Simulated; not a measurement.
# Ga2LiRh, a composed functional: a self-consistent calculation at fixed positions

Program: an electronic-structure code (development build), plane waves with its own PAW datasets. The cell is a known structure type with other elements put in, then strained and with its atoms displaced. It was generated, and needn't be a real material.

## Input

Lengths are in Å, energies in eV and positions fractional. Keys for the starting density, mixing and convergence are left out.

```yaml
crystal:
  lattice:
    - [0.192301, 2.913197, 2.897295]
    - [3.014178, 0.061654, 3.027942]
    - [3.043072, 3.072737, 0.032761]
  atoms:
    - { symbol: Ga, position: [0.28748, 0.20269, 0.238174] }
    - { symbol: Ga, position: [0.741655, 0.75411, 0.759757] }
    - { symbol: Li, position: [0.429131, 0.52113, 0.549056] }
    - { symbol: Rh, position: [0.051639, 0.923633, 0.066681] }
kpoints:
  mp_grid: { grid: [4, 3, 3], shift: [0, 0, 0] }
magnetization:
  spin_polarized: false
scf:
  occupations: { method: fermi_dirac }
hamiltonian:
  pseudopotentials: { kind: paw }
  xc:
    exchange: pbe
    correlation: pbe
    exx: { coeff: 0.147, omega: 0.289 }
basis:
  ecutwfc: 420
```

## Result

The hybrid ran on the mesh above. Its free energy and density were then corrected to a 6×5×5 mesh, by adding the change that a PBE run showed between the two meshes.

- Free energy: -14176.5251 eV per cell, -3544.1313 eV per atom (its zero depends on the PAW datasets)
- Valence electrons: 46
- k-points at the start of the run: 19
- Spin: not polarised

Electrons near each atom are the smooth valence density's integral over a sphere (radii in Å: Ga 1.40, Li 1.40, Rh 1.40). The spheres may overlap, only waves up to 11 Å⁻¹ are summed, and the values aren't ionic charges.

| Atom | Electrons |
|---|---|
| Ga 1 | 12.37 |
| Ga 2 | 12.52 |
| Li 3 | 3.48 |
| Rh 4 | 16.76 |

Long-wave Fourier components of the smooth valence density, as its integral over the cell times exp(-iG·r), in electrons:

| h k l | d, Å | Re | Im |
|---|---|---|---|
| 1 1 1 | 3.511 | 7.95 | -3.29 |
| 0 0 1 | 3.458 | 10.3 | -4.28 |
| 0 1 0 | 3.414 | 11.6 | 6.25 |
| 1 0 0 | 3.216 | 6.33 | -4.30 |
| 1 0 1 | 2.954 | -8.24 | -5.46 |
| 1 1 0 | 2.941 | -5.68 | 1.43 |
| 0 1 1 | 2.923 | -5.05 | -2.65 |
| 1 1 2 | 2.162 | 21.7 | -4.29 |
| 1 2 1 | 2.135 | 22.5 | 3.96 |
| 0 1 -1 | 2.123 | 20.3 | 7.77 |
| 2 1 1 | 2.048 | 21.1 | -3.71 |
| 1 0 -1 | 2.016 | 21.3 | 0.29 |
| 1 -1 0 | 2.003 | 18.7 | -6.93 |
| 1 2 2 | 1.827 | 8.22 | 0.23 |

This state isn't known to be the ground state.
